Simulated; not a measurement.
# Ta2O5, PBE: a self-consistent calculation at fixed positions

Program: an electronic-structure code (development build), plane waves with its own PAW datasets. The cell is strained, with displaced atoms. It was generated, and needn't be a real material.

## Input

Lengths are in Å, energies in eV and positions fractional. Keys for the starting density, mixing and convergence are left out.

```yaml
crystal:
  lattice:
    - [2.67759992, 2.37636471, 0.02055932]
    - [2.71249477, -2.4151663, -0.01066803]
    - [1.87538806, -0.05052825, -5.54669192]
  atoms:
    - { symbol: Ta, position: [0.21160871, 0.21842102, 0.72730152] }
    - { symbol: Ta, position: [0.78277059, 0.78455358, 0.26864352] }
    - { symbol: O, position: [0.36003579, 0.02769733, 0.06378316] }
    - { symbol: O, position: [0.98156859, 0.64635367, 0.93068838] }
    - { symbol: O, position: [0.77500336, 0.4094028, 0.67679708] }
    - { symbol: O, position: [0.59550581, 0.225904, 0.32519626] }
    - { symbol: O, position: [0.20169078, 0.80490957, 0.50175342] }
kpoints:
  mp_grid: { grid: [5, 5, 3], shift: [0.0, 0.5, 0.5] }
magnetization:
  spin_polarized: false
scf:
  occupations: { method: fermi_dirac }
  lower_state_search: "off"
hamiltonian:
  pseudopotentials: { kind: paw }
  xc: pbe
basis:
  ecutwfc: 420
```

## Result

- Free energy: -22702.7719 eV per cell, -3243.2531 eV per atom (its zero depends on the PAW datasets)
- Energy extrapolated to zero smearing: -22702.7700 eV per cell
- Valence electrons: 56
- k-points at the start of the run: 38
- Spin: not polarised

Electrons near each atom are the smooth valence density's integral over a sphere (radii in Å: Ta 1.40, O 0.95). The spheres may overlap, only waves up to 11 Å⁻¹ are summed, and the values aren't ionic charges.

| Atom | Electrons |
|---|---|
| Ta 1 | 11.92 |
| Ta 2 | 11.73 |
| O 3 | 5.72 |
| O 4 | 5.71 |
| O 5 | 5.98 |
| O 6 | 5.92 |
| O 7 | 5.77 |

Long-wave Fourier components of the smooth valence density, as its integral over the cell times exp(-iG·r), in electrons:

| h k l | d, Å | Re | Im |
|---|---|---|---|
| 0 0 1 | 5.550 | -2.89 | 0.24 |
| 0 1 0 | 3.511 | 3.22 | 0.18 |
| 1 0 0 | 3.478 | 3.22 | -0.26 |
| 0 1 1 | 3.331 | 11.1 | -5.74 |
| 1 0 1 | 3.268 | 11.2 | 6.07 |
| 0 0 2 | 2.775 | -6.34 | -0.13 |
| 1 0 -1 | 2.706 | -7.02 | -8.11 |
| 0 1 -1 | 2.701 | -6.62 | 8.06 |
| 1 1 1 | 2.665 | -0.96 | 0.46 |
| 1 1 0 | 2.555 | -7.95 | -0.03 |
| 0 1 2 | 2.469 | -1.89 | 7.36 |
| 1 0 2 | 2.428 | -2.58 | -7.78 |
| 1 -1 0 | 2.395 | -2.30 | -14.1 |
| 1 1 2 | 2.275 | -3.75 | 0.35 |

This state isn't known to be the ground state.
